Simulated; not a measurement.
# Cd2Sb4S6Cl4, r2SCAN: a self-consistent calculation at fixed positions

Program: an electronic-structure code (development build), plane waves with its own PAW datasets. The cell is a known structure type with other elements put in, then strained and with its atoms displaced. It was generated, and needn't be a real material.

## Input

Lengths are in Å, energies in eV and positions fractional. Keys for the starting density, mixing and convergence are left out.

```yaml
crystal:
  lattice:
    - [0.024385, 3.869773, -0.055927]
    - [9.9359, -1.871297, 0.124337]
    - [-4.452546, 2.054578, -10.025536]
  atoms:
    - { symbol: Cd, position: [0.365064, 0.119029, 0.428789] }
    - { symbol: Cd, position: [0.678792, 0.852012, 0.538762] }
    - { symbol: Sb, position: [0.0158, 0.336714, 0.208191] }
    - { symbol: Sb, position: [0.023223, 0.711419, 0.768024] }
    - { symbol: Sb, position: [0.724407, 0.332463, 0.900374] }
    - { symbol: Sb, position: [0.300583, 0.683649, 0.079222] }
    - { symbol: S, position: [0.32537, 0.511713, 0.86122] }
    - { symbol: S, position: [0.641751, 0.502719, 0.160898] }
    - { symbol: S, position: [0.206833, 0.161862, 0.935455] }
    - { symbol: S, position: [0.8075, 0.829056, 0.043066] }
    - { symbol: S, position: [0.496778, 0.155954, 0.203322] }
    - { symbol: S, position: [0.599562, 0.889837, 0.811187] }
    - { symbol: Cl, position: [0.20829, 0.047578, 0.627426] }
    - { symbol: Cl, position: [0.728109, 0.946875, 0.371413] }
    - { symbol: Cl, position: [0.850318, 0.339364, 0.541454] }
    - { symbol: Cl, position: [0.126134, 0.664579, 0.434962] }
kpoints:
  mp_grid: { grid: [5, 2, 2], shift: [0.0, 0.5, 0.0] }
magnetization:
  spin_polarized: false
scf:
  occupations: { method: methfessel_paxton, width: 0.0663 }
  lower_state_search: "off"
hamiltonian:
  pseudopotentials: { kind: paw }
  xc: r2scan
basis:
  ecutwfc: 500
```

## Result

- Free energy: -52309.4980 eV per cell, -3269.3436 eV per atom (its zero depends on the PAW datasets)
- Energy extrapolated to zero smearing: -52309.4980 eV per cell
- Valence electrons: 164
- k-points at the start of the run: 10
- Spin: not polarised

Electrons near each atom are the smooth valence density's integral over a sphere (radii in Å: Cd 1.40, Sb 1.40, S 1.32, Cl 1.28). The spheres may overlap, only waves up to 11 Å⁻¹ are summed, and the values aren't ionic charges.

| Atom | Electrons |
|---|---|
| Cd 1 | 18.76 |
| Cd 2 | 18.68 |
| Sb 3 | 12.90 |
| Sb 4 | 12.87 |
| Sb 5 | 12.90 |
| Sb 6 | 13.19 |
| S 7 | 5.43 |
| S 8 | 5.30 |
| S 9 | 5.24 |
| S 10 | 5.34 |
| S 11 | 5.31 |
| S 12 | 5.27 |
| Cl 13 | 6.30 |
| Cl 14 | 6.43 |
| Cl 15 | 6.19 |
| Cl 16 | 6.23 |

Long-wave Fourier components of the smooth valence density, as its integral over the cell times exp(-iG·r), in electrons:

| h k l | d, Å | Re | Im |
|---|---|---|---|
| 0 0 1 | 9.951 | -7.61 | -2.69 |
| 0 1 0 | 9.042 | 9.55 | 4.26 |
| 0 1 -1 | 8.749 | -18.0 | -3.83 |
| 0 1 1 | 5.626 | -51.0 | -1.30 |
| 0 1 -2 | 5.416 | -0.75 | -0.55 |
| 0 0 2 | 4.975 | 19.3 | 6.34 |
| 0 2 -1 | 4.970 | -2.09 | 5.32 |
| 0 2 0 | 4.521 | -25.2 | 5.09 |
| 0 2 -2 | 4.375 | -13.3 | -4.49 |
| 1 -1 1 | 3.780 | 2.68 | 6.95 |
| 1 0 0 | 3.775 | -2.74 | 2.23 |
| 0 1 2 | 3.749 | 31.8 | 10.7 |
| 1 0 1 | 3.694 | -2.39 | 1.46 |
| 0 1 -3 | 3.644 | -20.9 | 9.01 |

This state isn't known to be the ground state.
